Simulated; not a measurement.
# B2Ho, a composed functional +U: a self-consistent calculation at fixed positions

Program: an electronic-structure code (development build), plane waves with its own PAW datasets. The cell matches entry 1510717 of the Crystallography Open Database, at 0.978 times its volume per atom.

## Input

Lengths are in Å, energies in eV and positions fractional. Keys for the starting density, mixing and convergence are left out.

```yaml
crystal:
  lattice:
    - [3.256446, 0.0, 0.0]
    - [-1.628223, 2.820166, 0.0]
    - [0.0, 0.0, 3.784465]
  atoms:
    - { symbol: B, position: [0.3333, 0.6667, 0.5] }
    - { symbol: B, position: [0.6666, 0.3333, 0.5] }
    - { symbol: Ho, position: [0.0, 0.0, 0.0] }
kpoints:
  mp_grid: { grid: [6, 6, 5], shift: [0.0, 0.0, 0.0] }
magnetization:
  spin_polarized: false
scf:
  occupations: { method: gaussian, width: 0.0102 }
hamiltonian:
  pseudopotentials: { kind: paw }
  xc:
    exchange: { pbe: { weight: 1.0, kappa: 0.611, mu: 0.2525 } }
    correlation: pbe
  hubbard:
    projectors: all-electron-ortho-atomic
    sites: [{ species: Ho, l: f, u_eff: 4.84 }]
basis:
  ecutwfc: 420
```

## Result

- Free energy: -11660.6201 eV per cell, -3886.8734 eV per atom (its zero depends on the PAW datasets)
- Energy extrapolated to zero smearing: -11660.6200 eV per cell
- Valence electrons: 27
- k-points at the start of the run: 92 (the crystal's symmetry wasn't imposed)
- Spin: not polarised

Electrons near each atom are the smooth valence density's integral over a sphere (radii in Å: B 1.15, Ho 1.40). The spheres may overlap, only waves up to 11 Å⁻¹ are summed, and the values aren't ionic charges.

| Atom | Electrons |
|---|---|
| B 1 | 3.02 |
| B 2 | 3.02 |
| Ho 3 | 19.16 |

Eigenvalues of the Hubbard occupation matrices (for one spin):

- Ho 3 4f: 0.02 0.13 0.99 0.99 1.00 1.00 1.00

Long-wave Fourier components of the smooth valence density, as its integral over the cell times exp(-iG·r), in electrons:

| h k l | d, Å | Re | Im |
|---|---|---|---|
| 0 0 1 | 3.784 | 11.8 | 0.00 |
| 0 1 0 | 2.820 | 11.6 | 0.00 |
| 1 0 0 | 2.820 | 11.6 | 0.00 |
| 1 -1 0 | 2.820 | 11.6 | 0.00 |
| 0 1 1 | 2.261 | 11.4 | 0.00 |
| 0 1 -1 | 2.261 | 11.4 | 0.00 |
| 1 0 1 | 2.261 | 11.4 | 0.00 |
| 1 0 -1 | 2.261 | 11.4 | 0.00 |
| 1 -1 1 | 2.261 | 11.4 | 0.00 |
| 1 -1 -1 | 2.261 | 11.4 | 0.00 |
| 0 0 2 | 1.892 | 9.32 | 0.00 |
| 1 1 0 | 1.628 | 7.08 | 0.00 |
| 1 -2 0 | 1.628 | 7.11 | 0.00 |
| 2 -1 0 | 1.628 | 7.11 | 0.00 |

This state isn't known to be the ground state.
